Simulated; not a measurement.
# Fe3Ir, a composed functional: a self-consistent calculation at fixed positions

Program: an electronic-structure code (development build), plane waves with its own PAW datasets. The cell is a known structure type with other elements put in, at an estimated volume. It was generated, and needn't be a real material.

## Input

Lengths are in Å, energies in eV and positions fractional. Keys for the starting density, mixing and convergence are left out.

```yaml
crystal:
  lattice:
    - [3.765891, 0.0, 0.0]
    - [0.0, 3.765891, 0.0]
    - [0.0, 0.0, 3.765891]
  atoms:
    - { symbol: Fe, position: [0.0, 0.5, 0.5] }
    - { symbol: Fe, position: [0.5, 0.0, 0.5] }
    - { symbol: Fe, position: [0.5, 0.5, 0.0] }
    - { symbol: Ir, position: [0.0, 0.0, 0.0] }
kpoints:
  mp_grid: { grid: [3, 3, 3], shift: [0, 0, 0] }
magnetization:
  spin_polarized: false
scf:
  occupations: { method: fermi_dirac, width: 0.0655 }
hamiltonian:
  pseudopotentials: { kind: paw }
  xc:
    exchange: pbe
    correlation: pbe
    exx: { coeff: 0.347, omega: 0.133 }
basis:
  ecutwfc: 420
```

## Result

The hybrid ran on the mesh above. Its free energy and density were then corrected to a 5×5×5 mesh, by adding the change that a PBE run showed between the two meshes.

- Free energy: -25365.3986 eV per cell, -6341.3496 eV per atom (its zero depends on the PAW datasets)
- Valence electrons: 65
- k-points at the start of the run: 4
- Spin: not polarised

Electrons near each atom are the smooth valence density's integral over a sphere (radii in Å: Fe 1.40, Ir 1.40). The spheres may overlap, only waves up to 11 Å⁻¹ are summed, and the values aren't ionic charges.

| Atom | Electrons |
|---|---|
| Fe 1 | 15.73 |
| Fe 2 | 15.73 |
| Fe 3 | 15.73 |
| Ir 4 | 15.99 |

Long-wave Fourier components of the smooth valence density, as its integral over the cell times exp(-iG·r), in electrons:

| h k l | d, Å | Re | Im |
|---|---|---|---|
| 0 0 1 | 3.766 | -0.78 | 0.00 |
| 0 1 0 | 3.766 | -0.78 | 0.00 |
| 1 0 0 | 3.766 | -0.78 | 0.00 |
| 0 1 1 | 2.663 | -1.92 | 0.00 |
| 0 1 -1 | 2.663 | -1.92 | 0.00 |
| 1 0 1 | 2.663 | -1.92 | 0.00 |
| 1 0 -1 | 2.663 | -1.92 | 0.00 |
| 1 1 0 | 2.663 | -1.92 | 0.00 |
| 1 -1 0 | 2.663 | -1.92 | 0.00 |
| 1 1 1 | 2.174 | 33.4 | 0.00 |
| 1 1 -1 | 2.174 | 33.4 | 0.00 |
| 1 -1 1 | 2.174 | 33.4 | 0.00 |
| 1 -1 -1 | 2.174 | 33.4 | 0.00 |
| 0 0 2 | 1.883 | 28.6 | 0.00 |

This state isn't known to be the ground state.
